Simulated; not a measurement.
# O, HSE06: a self-consistent calculation at fixed positions

Program: an electronic-structure code (development build), plane waves with its own PAW datasets. The system is an isolated atom, molecule or cluster in a periodic box.

## Input

Lengths are in Å, energies in eV and positions fractional. Keys for the starting density, mixing and convergence are left out.

```yaml
crystal:
  lattice:
    - [7.084201, 0.0, 0.0]
    - [0.0, 7.084201, 0.0]
    - [0.0, 0.0, 7.084201]
  atoms:
    - { symbol: O, position: [0.5, 0.5, 0.5], spin: 3.0 }
kpoints:
  mp_grid: { grid: [1, 1, 1], shift: [0, 0, 0] }
magnetization:
  spin_polarized: true
scf:
  occupations: { method: fermi_dirac }
hamiltonian:
  pseudopotentials: { kind: paw }
  xc: hse06
basis:
  ecutwfc: 420
total_charge: 1
```

## Result

- Free energy: -551.1940 eV per cell, -551.1940 eV per atom (its zero depends on the PAW datasets)
- Valence electrons: 5
- k-points at the start of the run: 1
- Spin: collinear
- Total spin moment of the cell: about 3.0 μB

Electrons near each atom are the smooth valence density's integral over a sphere (radii in Å: O 0.95). The spheres may overlap, only waves up to 11 Å⁻¹ are summed, and the values aren't ionic charges. The spin moments are the program's own, from other spheres that don't overlap.

| Atom | Electrons | Spin moment, μB |
|---|---|---|
| O 1 | 4.49 | 3.00 |

Long-wave Fourier components of the smooth valence density, as its integral over the cell times exp(-iG·r), in electrons:

| h k l | d, Å | Re | Im |
|---|---|---|---|
| 0 0 1 | 7.084 | -4.74 | 0.00 |
| 0 1 0 | 7.084 | -4.74 | 0.00 |
| 1 0 0 | 7.084 | -4.74 | 0.00 |
| 0 1 1 | 5.009 | 4.50 | 0.00 |
| 0 1 -1 | 5.009 | 4.50 | 0.00 |
| 1 0 1 | 5.009 | 4.50 | 0.00 |
| 1 0 -1 | 5.009 | 4.50 | 0.00 |
| 1 1 0 | 5.009 | 4.50 | 0.00 |
| 1 -1 0 | 5.009 | 4.50 | 0.00 |
| 1 1 1 | 4.090 | -4.27 | 0.00 |
| 1 1 -1 | 4.090 | -4.27 | 0.00 |
| 1 -1 1 | 4.090 | -4.27 | 0.00 |
| 1 -1 -1 | 4.090 | -4.27 | 0.00 |
| 0 0 2 | 3.542 | 4.06 | 0.00 |

This state isn't known to be the ground state.
